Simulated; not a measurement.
# GeRbF6, r2SCAN: a self-consistent calculation at fixed positions

Program: an electronic-structure code (development build), plane waves with its own PAW datasets. The cell is a known structure type with other elements put in, then strained and with its atoms displaced. It was generated, and needn't be a real material.

## Input

Lengths are in Å, energies in eV and positions fractional. Keys for the starting density, mixing and convergence are left out.

```yaml
crystal:
  lattice:
    - [3.74328, 2.124536, 2.499352]
    - [-3.740397, 2.057889, 2.551548]
    - [-0.056277, -4.179308, 2.522803]
  atoms:
    - { symbol: Ge, position: [0.995965, 0.00045, 0.997306] }
    - { symbol: Rb, position: [0.500554, 0.497279, 0.502035] }
    - { symbol: F, position: [0.721849, 0.790224, 0.101054] }
    - { symbol: F, position: [0.103985, 0.710912, 0.788922] }
    - { symbol: F, position: [0.784748, 0.098253, 0.708497] }
    - { symbol: F, position: [0.288912, 0.210377, 0.89971] }
    - { symbol: F, position: [0.896079, 0.283062, 0.209038] }
    - { symbol: F, position: [0.211792, 0.898093, 0.284749] }
kpoints:
  mp_grid: { grid: [4, 4, 4], shift: [0.0, 0.0, 0.0] }
magnetization:
  spin_polarized: false
scf:
  occupations: { method: fermi_dirac }
  lower_state_search: "off"
hamiltonian:
  pseudopotentials: { kind: paw }
  xc: r2scan
basis:
  ecutwfc: 500
```

## Result

- Free energy: -12441.2553 eV per cell, -1555.1569 eV per atom (its zero depends on the PAW datasets)
- Energy extrapolated to zero smearing: -12441.1303 eV per cell
- Valence electrons: 65
- k-points at the start of the run: 36
- Spin: not polarised

Electrons near each atom are the smooth valence density's integral over a sphere (radii in Å: Ge 1.40, Rb 1.40, F 0.96). The spheres may overlap, only waves up to 11 Å⁻¹ are summed, and the values aren't ionic charges.

| Atom | Electrons |
|---|---|
| Ge 1 | 15.13 |
| Rb 2 | 7.48 |
| F 3 | 6.74 |
| F 4 | 6.66 |
| F 5 | 6.71 |
| F 6 | 6.70 |
| F 7 | 6.68 |
| F 8 | 6.69 |

Long-wave Fourier components of the smooth valence density, as its integral over the cell times exp(-iG·r), in electrons:

| h k l | d, Å | Re | Im |
|---|---|---|---|
| 0 1 0 | 4.907 | 15.7 | -0.09 |
| 1 0 0 | 4.894 | 15.5 | 0.44 |
| 0 0 1 | 4.827 | 15.5 | 0.20 |
| 1 -1 0 | 3.741 | 12.5 | 0.03 |
| 1 0 -1 | 3.678 | 12.6 | 0.34 |
| 0 1 -1 | 3.621 | 12.4 | 0.17 |
| 0 1 1 | 3.286 | 16.2 | -0.02 |
| 1 1 0 | 3.243 | 16.3 | 0.97 |
| 1 0 1 | 3.238 | 16.5 | -0.14 |
| 1 -1 -1 | 2.990 | 12.2 | -0.02 |
| 1 -1 1 | 2.925 | 11.7 | -0.05 |
| 1 1 -1 | 2.898 | 11.7 | 0.38 |
| 1 1 1 | 2.524 | -17.9 | 0.10 |
| 0 2 0 | 2.454 | -2.60 | -0.17 |

This state isn't known to be the ground state.
